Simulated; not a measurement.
# Se8Os4, a composed functional: a self-consistent calculation at fixed positions

Program: an electronic-structure code (development build), plane waves with its own PAW datasets. The cell is a known structure type with other elements put in, then strained and with its atoms displaced. It was generated, and needn't be a real material.

## Input

Lengths are in Å, energies in eV and positions fractional. Keys for the starting density, mixing and convergence are left out.

```yaml
crystal:
  lattice:
    - [5.823899, 0.08613, -0.004274]
    - [0.08613, 5.837764, -0.039769]
    - [-0.004274, -0.039769, 5.868264]
  atoms:
    - { symbol: Se, position: [0.380657, 0.379478, 0.375472] }
    - { symbol: Se, position: [0.126446, 0.620985, 0.872435] }
    - { symbol: Se, position: [0.879023, 0.118205, 0.619685] }
    - { symbol: Se, position: [0.618486, 0.873071, 0.119622] }
    - { symbol: Se, position: [0.624539, 0.620835, 0.615225] }
    - { symbol: Se, position: [0.882097, 0.380855, 0.123214] }
    - { symbol: Se, position: [0.122603, 0.879398, 0.374931] }
    - { symbol: Se, position: [0.381271, 0.12384, 0.885041] }
    - { symbol: Os, position: [0.996418, 0.005223, 5.6e-05] }
    - { symbol: Os, position: [0.507665, 0.002691, 0.498416] }
    - { symbol: Os, position: [0.49878, 0.502507, 0.00275] }
    - { symbol: Os, position: [0.999424, 0.500603, 0.502016] }
kpoints:
  mp_grid: { grid: [3, 3, 3], shift: [0.0, 0.5, 0.5] }
magnetization:
  spin_polarized: false
scf:
  occupations: { method: fermi_dirac }
  lower_state_search: "off"
hamiltonian:
  pseudopotentials: { kind: paw }
  xc: { exchange: r2scan, correlation: pbe }
basis:
  ecutwfc: 500
```

## Result

- Free energy: -89406.6041 eV per cell, -7450.5503 eV per atom (its zero depends on the PAW datasets)
- Energy extrapolated to zero smearing: -89406.6001 eV per cell
- Valence electrons: 192
- k-points at the start of the run: 14
- Spin: not polarised

Electrons near each atom are the smooth valence density's integral over a sphere (radii in Å: Se 1.40, Os 1.40). The spheres may overlap, only waves up to 11 Å⁻¹ are summed, and the values aren't ionic charges.

| Atom | Electrons |
|---|---|
| Se 1 | 15.52 |
| Se 2 | 15.52 |
| Se 3 | 15.51 |
| Se 4 | 15.52 |
| Se 5 | 15.52 |
| Se 6 | 15.53 |
| Se 7 | 15.45 |
| Se 8 | 15.46 |
| Os 9 | 15.25 |
| Os 10 | 15.26 |
| Os 11 | 15.30 |
| Os 12 | 15.29 |

Long-wave Fourier components of the smooth valence density, as its integral over the cell times exp(-iG·r), in electrons:

| h k l | d, Å | Re | Im |
|---|---|---|---|
| 0 0 1 | 5.868 | -0.05 | -1.19 |
| 0 1 0 | 5.835 | -0.52 | 0.07 |
| 1 0 0 | 5.822 | -0.40 | 0.58 |
| 1 1 0 | 4.184 | -0.02 | 0.37 |
| 0 1 -1 | 4.166 | 0.44 | -0.47 |
| 1 0 -1 | 4.135 | -0.58 | -2.46 |
| 1 0 1 | 4.130 | -0.93 | -0.56 |
| 0 1 1 | 4.110 | 0.15 | -0.44 |
| 1 -1 0 | 4.062 | 0.41 | 1.34 |
| 1 1 -1 | 3.424 | 7.10 | -0.76 |
| 1 1 1 | 3.390 | 3.99 | -0.83 |
| 1 -1 1 | 3.353 | 5.21 | -0.17 |
| 1 -1 -1 | 3.326 | 6.30 | 1.53 |
| 0 0 2 | 2.934 | 39.9 | -0.33 |

This state isn't known to be the ground state.
